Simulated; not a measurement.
# Ta2S4In2, r2SCAN: a self-consistent calculation at fixed positions

Program: an electronic-structure code (development build), plane waves with its own PAW datasets. The cell is a known structure type with other elements put in, then strained and with its atoms displaced. It was generated, and needn't be a real material.

## Input

Lengths are in Å, energies in eV and positions fractional. Keys for the starting density, mixing and convergence are left out.

```yaml
crystal:
  lattice:
    - [1.657442, 2.868188, -0.001538]
    - [-1.65632, 2.86754, -0.000833]
    - [-0.003721, -0.007222, 17.471787]
  atoms:
    - { symbol: Ta, position: [0.339316, 0.349845, 0.247288] }
    - { symbol: Ta, position: [0.642415, 0.702588, 0.737282] }
    - { symbol: S, position: [0.024603, 0.982766, 0.164305] }
    - { symbol: S, position: [0.954096, 0.037805, 0.659358] }
    - { symbol: S, position: [0.017093, 0.015341, 0.338961] }
    - { symbol: S, position: [0.0144, 0.969817, 0.842734] }
    - { symbol: In, position: [0.012199, 0.04347, 0.00488] }
    - { symbol: In, position: [0.980212, 0.010503, 0.500938] }
kpoints:
  mp_grid: { grid: [6, 6, 1], shift: [0.0, 0.0, 0.0] }
magnetization:
  spin_polarized: false
scf:
  occupations: { method: fermi_dirac, width: 0.0401 }
  lower_state_search: "off"
hamiltonian:
  pseudopotentials: { kind: paw }
  xc: r2scan
basis:
  ecutwfc: 500
```

## Result

- Free energy: -34742.5287 eV per cell, -4342.8161 eV per atom (its zero depends on the PAW datasets)
- Energy extrapolated to zero smearing: -34742.5251 eV per cell
- Valence electrons: 76
- k-points at the start of the run: 20
- Spin: not polarised

Electrons near each atom are the smooth valence density's integral over a sphere (radii in Å: Ta 1.40, S 1.32, In 1.40). The spheres may overlap, only waves up to 11 Å⁻¹ are summed, and the values aren't ionic charges.

| Atom | Electrons |
|---|---|
| Ta 1 | 11.45 |
| Ta 2 | 11.38 |
| S 3 | 5.69 |
| S 4 | 5.78 |
| S 5 | 5.52 |
| S 6 | 5.34 |
| In 7 | 11.29 |
| In 8 | 11.31 |

Long-wave Fourier components of the smooth valence density, as the integral over the cell of the density times exp(-iG·r), in electrons:

| h k l | d, Å | Re | Im |
|---|---|---|---|
| 0 0 1 | 17.472 | -0.84 | -0.53 |
| 0 0 2 | 8.736 | -8.98 | -2.95 |
| 0 0 3 | 5.824 | 1.88 | 0.28 |
| 0 0 4 | 4.368 | 26.9 | 2.37 |
| 0 0 5 | 3.494 | -2.36 | -1.96 |
| 0 0 6 | 2.912 | 12.5 | -5.74 |
| 1 0 0 | 2.870 | 16.7 | -0.25 |
| 0 1 0 | 2.869 | 18.2 | -1.61 |
| 1 1 0 | 2.868 | 17.8 | -1.64 |
| 1 0 -1 | 2.832 | 11.1 | -1.59 |
| 1 0 1 | 2.832 | -10.5 | -3.31 |
| 0 1 -1 | 2.831 | 10.5 | -2.70 |
| 0 1 1 | 2.831 | -10.8 | 0.24 |
| 1 1 -1 | 2.830 | -9.98 | -0.74 |

This state isn't known to be the ground state.
